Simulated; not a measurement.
# Sb2Ca4, PBEsol: a self-consistent calculation at fixed positions

Program: an electronic-structure code (development build), plane waves with its own PAW datasets. The cell is strained, with displaced atoms. It was generated, and needn't be a real material.

## Input

Lengths are in Å, energies in eV and positions fractional. Keys for the starting density, mixing and convergence are left out.

```yaml
crystal:
  lattice:
    - [0.023605, 4.643228, -0.021576]
    - [4.725678, 0.023605, 0.000893]
    - [2.373082, 2.371117, -8.219107]
  atoms:
    - { symbol: Sb, position: [0.107986, 0.182217, 0.752638] }
    - { symbol: Ca, position: [0.570854, 0.656765, 0.714644] }
    - { symbol: Ca, position: [0.232085, 0.254856, 0.357162] }
    - { symbol: Ca, position: [0.531449, 0.99607, 0.978332] }
    - { symbol: Ca, position: [0.017054, 0.475099, 0.990482] }
    - { symbol: Sb, position: [0.822733, 0.832723, 0.309269] }
kpoints:
  mp_grid: { grid: [4, 4, 3], shift: [0.5, 0.0, 0.0] }
magnetization:
  spin_polarized: false
scf:
  occupations: { method: fermi_dirac, width: 0.0652 }
  lower_state_search: "off"
hamiltonian:
  pseudopotentials: { kind: paw }
  xc: pbesol
basis:
  ecutwfc: 420
```

## Result

- Free energy: -19994.7820 eV per cell, -3332.4637 eV per atom (its zero depends on the PAW datasets)
- Energy extrapolated to zero smearing: -19994.7731 eV per cell
- Valence electrons: 70
- k-points at the start of the run: 24
- Spin: not polarised

Electrons near each atom are the smooth valence density's integral over a sphere (radii in Å: Sb 1.40, Ca 1.40). The spheres may overlap, only waves up to 11 Å⁻¹ are summed, and the values aren't ionic charges.

| Atom | Electrons |
|---|---|
| Sb 1 | 13.37 |
| Ca 2 | 8.50 |
| Ca 3 | 8.39 |
| Ca 4 | 8.58 |
| Ca 5 | 8.60 |
| Sb 6 | 13.17 |

Long-wave Fourier components of the smooth valence density, as its integral over the cell times exp(-iG·r), in electrons:

| h k l | d, Å | Re | Im |
|---|---|---|---|
| 0 0 1 | 8.209 | 5.56 | 4.39 |
| 0 1 0 | 4.542 | 6.35 | -2.71 |
| 0 1 1 | 4.541 | 7.46 | -5.52 |
| 1 0 1 | 4.479 | 7.45 | -2.82 |
| 1 0 0 | 4.457 | 8.40 | -0.29 |
| 0 0 2 | 4.104 | -13.4 | 14.5 |
| 0 1 -1 | 3.577 | -8.49 | 1.90 |
| 0 1 2 | 3.576 | -2.11 | 4.43 |
| 1 0 2 | 3.557 | -5.01 | 4.70 |
| 1 0 -1 | 3.524 | -7.81 | 3.34 |
| 1 1 1 | 3.329 | 15.8 | 6.23 |
| 1 -1 0 | 3.295 | 17.7 | 11.8 |
| 1 1 2 | 3.091 | -11.4 | -2.36 |
| 1 1 0 | 3.078 | -23.4 | -6.73 |

This state isn't known to be the ground state.
